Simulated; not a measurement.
# AuF3, PBE: a self-consistent calculation at fixed positions

Program: an electronic-structure code (development build), plane waves with its own PAW datasets. The system is an isolated atom, molecule or cluster in a periodic box.

## Input

Lengths are in Å, energies in eV and positions fractional. Keys for the starting density, mixing and convergence are left out.

```yaml
crystal:
  lattice:
    - [10.447721, 0.0, 0.0]
    - [0.0, 11.566817, 0.0]
    - [0.0, 0.0, 12.200343]
  atoms:
    - { symbol: Au, position: [0.495966707, 0.463536755, 0.505706186] }
    - { symbol: F, position: [0.484287312, 0.393369617, 0.370871947] }
    - { symbol: F, position: [0.56691369, 0.608815044, 0.519185745] }
    - { symbol: F, position: [0.43308631, 0.391184956, 0.629128053] }
kpoints:
  mp_grid: { grid: [1, 1, 1], shift: [0.0, 0.0, 0.0] }
magnetization:
  spin_polarized: false
scf:
  occupations: { method: gaussian, width: 0.0794 }
  lower_state_search: "off"
hamiltonian:
  pseudopotentials: { kind: paw }
  xc: pbe
basis:
  ecutwfc: 420
```

## Result

- Free energy: -15567.1481 eV per cell, -3891.7870 eV per atom (its zero depends on the PAW datasets)
- Energy extrapolated to zero smearing: -15567.1036 eV per cell
- Valence electrons: 40
- k-points at the start of the run: 1
- Spin: not polarised

Electrons near each atom are the smooth valence density's integral over a sphere (radii in Å: Au 1.40, F 0.96). The spheres may overlap, only waves up to 11 Å⁻¹ are summed, and the values aren't ionic charges.

| Atom | Electrons |
|---|---|
| Au 1 | 18.43 |
| F 2 | 6.67 |
| F 3 | 6.67 |
| F 4 | 6.67 |

Long-wave Fourier components of the smooth valence density, as its integral over the cell times exp(-iG·r), in electrons:

| h k l | d, Å | Re | Im |
|---|---|---|---|
| 0 0 1 | 12.200 | -34.6 | 1.49 |
| 0 1 0 | 11.567 | -33.7 | -8.42 |
| 1 0 0 | 10.448 | -37.4 | -1.14 |
| 0 1 1 | 8.394 | 29.2 | 4.32 |
| 0 1 -1 | 8.394 | 29.8 | 6.73 |
| 1 0 1 | 7.936 | 33.6 | -0.92 |
| 1 0 -1 | 7.936 | 31.1 | 1.00 |
| 1 1 0 | 7.753 | 27.6 | 9.07 |
| 1 -1 0 | 7.753 | 35.7 | -7.16 |
| 1 1 1 | 6.544 | -24.8 | -5.93 |
| 1 1 -1 | 6.544 | -24.0 | -5.16 |
| 1 -1 1 | 6.544 | -32.5 | 7.29 |
| 1 -1 -1 | 6.544 | -29.6 | 3.33 |
| 0 0 2 | 6.100 | 22.0 | -2.77 |

This state isn't known to be the ground state.
